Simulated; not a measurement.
# Tb2Pt4, a composed functional +U: a self-consistent calculation at fixed positions

Program: an electronic-structure code (development build), plane waves with its own PAW datasets. The cell is a known structure type with other elements put in, at an estimated volume. It was generated, and needn't be a real material.

## Input

Lengths are in Å, energies in eV and positions fractional. Keys for the starting density, mixing and convergence are left out.

```yaml
crystal:
  lattice:
    - [0.0, 3.846943, 3.846943]
    - [3.846943, 0.0, 3.846943]
    - [3.846943, 3.846943, 0.0]
  atoms:
    - { symbol: Tb, position: [0.0, 0.0, 0.0] }
    - { symbol: Tb, position: [0.25, 0.25, 0.25] }
    - { symbol: Pt, position: [0.625, 0.625, 0.625] }
    - { symbol: Pt, position: [0.125, 0.625, 0.625] }
    - { symbol: Pt, position: [0.625, 0.625, 0.125] }
    - { symbol: Pt, position: [0.625, 0.125, 0.625] }
kpoints:
  mp_grid: { grid: [4, 4, 4], shift: [0.0, 0.0, 0.0] }
magnetization:
  spin_polarized: false
scf:
  occupations: { method: fermi_dirac }
hamiltonian:
  pseudopotentials: { kind: paw }
  xc: { exchange: r2scan, correlation: pbe }
  hubbard:
    projectors: all-electron-ortho-atomic
    sites: [{ species: Tb, l: f, u_eff: 3.54 }]
basis:
  ecutwfc: 500
```

## Result

- Free energy: -70045.5898 eV per cell, -11674.2650 eV per atom (its zero depends on the PAW datasets)
- Energy extrapolated to zero smearing: -70045.5120 eV per cell
- Valence electrons: 110
- k-points at the start of the run: 36 (the crystal's symmetry wasn't imposed)
- Spin: not polarised

Electrons near each atom are the smooth valence density's integral over a sphere (radii in Å: Tb 1.40, Pt 1.40). The spheres may overlap, only waves up to 11 Å⁻¹ are summed, and the values aren't ionic charges.

| Atom | Electrons |
|---|---|
| Tb 1 | 16.72 |
| Tb 2 | 16.72 |
| Pt 3 | 17.13 |
| Pt 4 | 17.13 |
| Pt 5 | 17.13 |
| Pt 6 | 17.13 |

Eigenvalues of the Hubbard occupation matrices (for one spin):

- Tb 1 4f: 0.03 0.03 0.03 1.00 1.00 1.00 1.00
- Tb 2 4f: 0.03 0.03 0.03 1.00 1.00 1.00 1.00

Long-wave Fourier components of the smooth valence density, as its integral over the cell times exp(-iG·r), in electrons:

| h k l | d, Å | Re | Im |
|---|---|---|---|
| 0 1 0 | 4.442 | -5.51 | 5.51 |
| 1 0 0 | 4.442 | -5.51 | 5.51 |
| 1 1 1 | 4.442 | -5.51 | -5.51 |
| 0 0 1 | 4.442 | -5.51 | 5.51 |
| 1 -1 0 | 2.720 | 21.0 | 0.00 |
| 1 2 1 | 2.720 | 21.0 | 0.00 |
| 2 1 1 | 2.720 | 21.0 | 0.00 |
| 0 1 -1 | 2.720 | 21.0 | 0.00 |
| 1 0 -1 | 2.720 | 21.0 | 0.00 |
| 1 1 2 | 2.720 | 21.0 | 0.00 |
| 1 2 0 | 2.320 | 20.5 | 20.5 |
| 1 -1 1 | 2.320 | 20.5 | -20.5 |
| 1 -1 -1 | 2.320 | 20.5 | 20.5 |
| 2 1 0 | 2.320 | 20.5 | 20.5 |

This state isn't known to be the ground state.
